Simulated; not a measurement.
# Ag8Eu4, PBE +U: a self-consistent calculation at fixed positions

Program: an electronic-structure code (development build), plane waves with its own PAW datasets. The cell matches entry 1509793 of the Crystallography Open Database, at 1.045 times its volume per atom.

## Input

Lengths are in Å, energies in eV and positions fractional. Keys for the starting density, mixing and convergence are left out.

```yaml
crystal:
  lattice:
    - [0.0, 7.59840871, 0.0]
    - [2.41154091, -3.79920436, 4.14218808]
    - [-4.82308181, 0.0, 8.28437616]
  atoms:
    - { symbol: Ag, position: [0.225, 0.33, 0.665] }
    - { symbol: Ag, position: [0.725, 0.33, 0.165] }
    - { symbol: Ag, position: [0.105, 0.33, 0.165] }
    - { symbol: Ag, position: [0.605, 0.33, 0.665] }
    - { symbol: Ag, position: [0.275, 0.67, 0.835] }
    - { symbol: Ag, position: [0.775, 0.67, 0.335] }
    - { symbol: Ag, position: [0.395, 0.67, 0.335] }
    - { symbol: Ag, position: [0.895, 0.67, 0.835] }
    - { symbol: Eu, position: [0.27, 0.04, 0.02] }
    - { symbol: Eu, position: [0.77, 0.04, 0.52] }
    - { symbol: Eu, position: [0.23, 0.96, 0.48] }
    - { symbol: Eu, position: [0.73, 0.96, 0.98] }
kpoints:
  mp_grid: { grid: [3, 4, 2], shift: [0.0, 0.0, 0.5] }
magnetization:
  spin_polarized: true
scf:
  occupations: { method: gaussian, width: 0.0573 }
hamiltonian:
  pseudopotentials: { kind: paw }
  xc: pbe
  hubbard:
    projectors: all-electron-ortho-atomic
    sites: [{ species: Eu, l: f, u_eff: 3.72 }]
basis:
  ecutwfc: 420
```

## Result

- Free energy: -95793.1642 eV per cell, -7982.7637 eV per atom (its zero depends on the PAW datasets)
- Energy extrapolated to zero smearing: -95793.1584 eV per cell
- Valence electrons: 220
- k-points at the start of the run: 12
- Spin: collinear

Electrons near each atom are the smooth valence density's integral over a sphere (radii in Å: Ag 1.40, Eu 1.40). The spheres may overlap, only waves up to 11 Å⁻¹ are summed, and the values aren't ionic charges. The spin moments are the program's own, from other spheres that don't overlap.

| Atom | Electrons | Spin moment, μB |
|---|---|---|
| Ag 1 | 18.08 | 0.00 |
| Ag 2 | 18.08 | 0.00 |
| Ag 3 | 18.08 | 0.00 |
| Ag 4 | 18.08 | 0.00 |
| Ag 5 | 18.08 | 0.00 |
| Ag 6 | 18.08 | 0.00 |
| Ag 7 | 18.08 | 0.00 |
| Ag 8 | 18.08 | 0.00 |
| Eu 9 | 14.81 | 6.95 |
| Eu 10 | 14.81 | 6.95 |
| Eu 11 | 14.81 | 6.95 |
| Eu 12 | 14.81 | 6.95 |

Long-wave Fourier components of the smooth valence density, as its integral over the cell times exp(-iG·r), in electrons:

| h k l | d, Å | Re | Im |
|---|---|---|---|
| 1 0 1 | 5.600 | 29.3 | 0.00 |
| 1 -1 -1 | 5.600 | -29.3 | 0.00 |
| 0 1 0 | 4.168 | -11.2 | 0.00 |
| 0 0 2 | 4.168 | -11.2 | 0.00 |
| 0 1 2 | 4.142 | -22.2 | 0.00 |
| 2 -1 0 | 3.799 | 38.6 | 0.00 |
| 1 1 1 | 2.904 | -48.8 | 0.00 |
| 1 -2 -1 | 2.904 | 48.8 | 0.00 |
| 1 0 3 | 2.904 | -48.8 | 0.00 |
| 1 -1 -3 | 2.904 | 48.8 | 0.00 |
| 2 0 0 | 2.808 | -69.4 | 0.00 |
| 2 -2 0 | 2.808 | -69.5 | 0.00 |
| 2 -1 2 | 2.808 | -69.4 | 0.00 |
| 2 -1 -2 | 2.808 | -69.5 | 0.00 |

This state isn't known to be the ground state.
